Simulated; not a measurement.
# Ge2Rh2Dy, PBE +U: a self-consistent calculation at fixed positions

Program: an electronic-structure code (development build), plane waves with its own PAW datasets. The cell is a known structure type with other elements put in, at an estimated volume. It was generated, and needn't be a real material.

## Input

Lengths are in Å, energies in eV and positions fractional. Keys for the starting density, mixing and convergence are left out.

```yaml
crystal:
  lattice:
    - [0.0, 4.17312202, 0.0]
    - [4.17312202, 0.0, 0.0]
    - [2.08656101, 2.08656101, -5.2088019]
  atoms:
    - { symbol: Ge, position: [0.38, 0.38, 0.24] }
    - { symbol: Ge, position: [0.62, 0.62, 0.76] }
    - { symbol: Rh, position: [0.75, 0.25, 0.5], spin: 1.0 }
    - { symbol: Rh, position: [0.25, 0.75, 0.5], spin: 1.0 }
    - { symbol: Dy, position: [0.0, 0.0, 0.0], spin: 5.0 }
kpoints:
  mp_grid: { grid: [5, 5, 4], shift: [0.5, 0.5, 0.5] }
magnetization:
  spin_polarized: true
scf:
  occupations: { method: fermi_dirac }
hamiltonian:
  pseudopotentials: { kind: paw }
  xc: pbe
  hubbard:
    projectors: all-electron-ortho-atomic
    sites:
      - { species: Dy, l: f, u_eff: 2.53 }
      - { species: Rh, l: d, u_eff: 2.7 }
basis:
  ecutwfc: 420
```

## Result

- Free energy: -32001.5115 eV per cell, -6400.3023 eV per atom (its zero depends on the PAW datasets)
- Energy extrapolated to zero smearing: -32001.4491 eV per cell
- Valence electrons: 82
- k-points at the start of the run: 50 (the crystal's symmetry wasn't imposed)
- Spin: collinear
- Total spin moment of the cell: about 4.8 μB

Electrons near each atom are the smooth valence density's integral over a sphere (radii in Å: Ge 1.40, Rh 1.40, Dy 1.40). The spheres may overlap, only waves up to 11 Å⁻¹ are summed, and the values aren't ionic charges. The spin moments are the program's own, from other spheres that don't overlap.

| Atom | Electrons | Spin moment, μB |
|---|---|---|
| Ge 1 | 13.33 | 0.00 |
| Ge 2 | 13.33 | 0.00 |
| Rh 3 | 16.48 | 0.00 |
| Rh 4 | 16.48 | 0.00 |
| Dy 5 | 17.73 | 4.72 |

Long-wave Fourier components of the smooth valence density, as its integral over the cell times exp(-iG·r), in electrons:

| h k l | d, Å | Re | Im |
|---|---|---|---|
| 0 0 1 | 5.209 | -10.9 | 0.00 |
| 0 1 0 | 3.874 | -1.31 | 0.00 |
| 0 1 1 | 3.874 | -1.31 | 0.00 |
| 1 0 0 | 3.874 | -1.31 | 0.00 |
| 1 0 1 | 3.874 | -1.31 | 0.00 |
| 1 1 1 | 2.951 | 10.3 | 0.00 |
| 1 -1 0 | 2.951 | 10.3 | 0.00 |
| 0 1 2 | 2.669 | 22.9 | 0.00 |
| 0 1 -1 | 2.669 | 22.9 | 0.00 |
| 1 0 2 | 2.669 | 22.9 | 0.00 |
| 1 0 -1 | 2.669 | 22.9 | 0.00 |
| 0 0 2 | 2.604 | 12.3 | 0.00 |
| 1 1 0 | 2.567 | 30.7 | 0.00 |
| 1 1 2 | 2.567 | 30.7 | 0.00 |

This state isn't known to be the ground state. An open f shell has many self-consistent states, and a run often ends in a higher one.
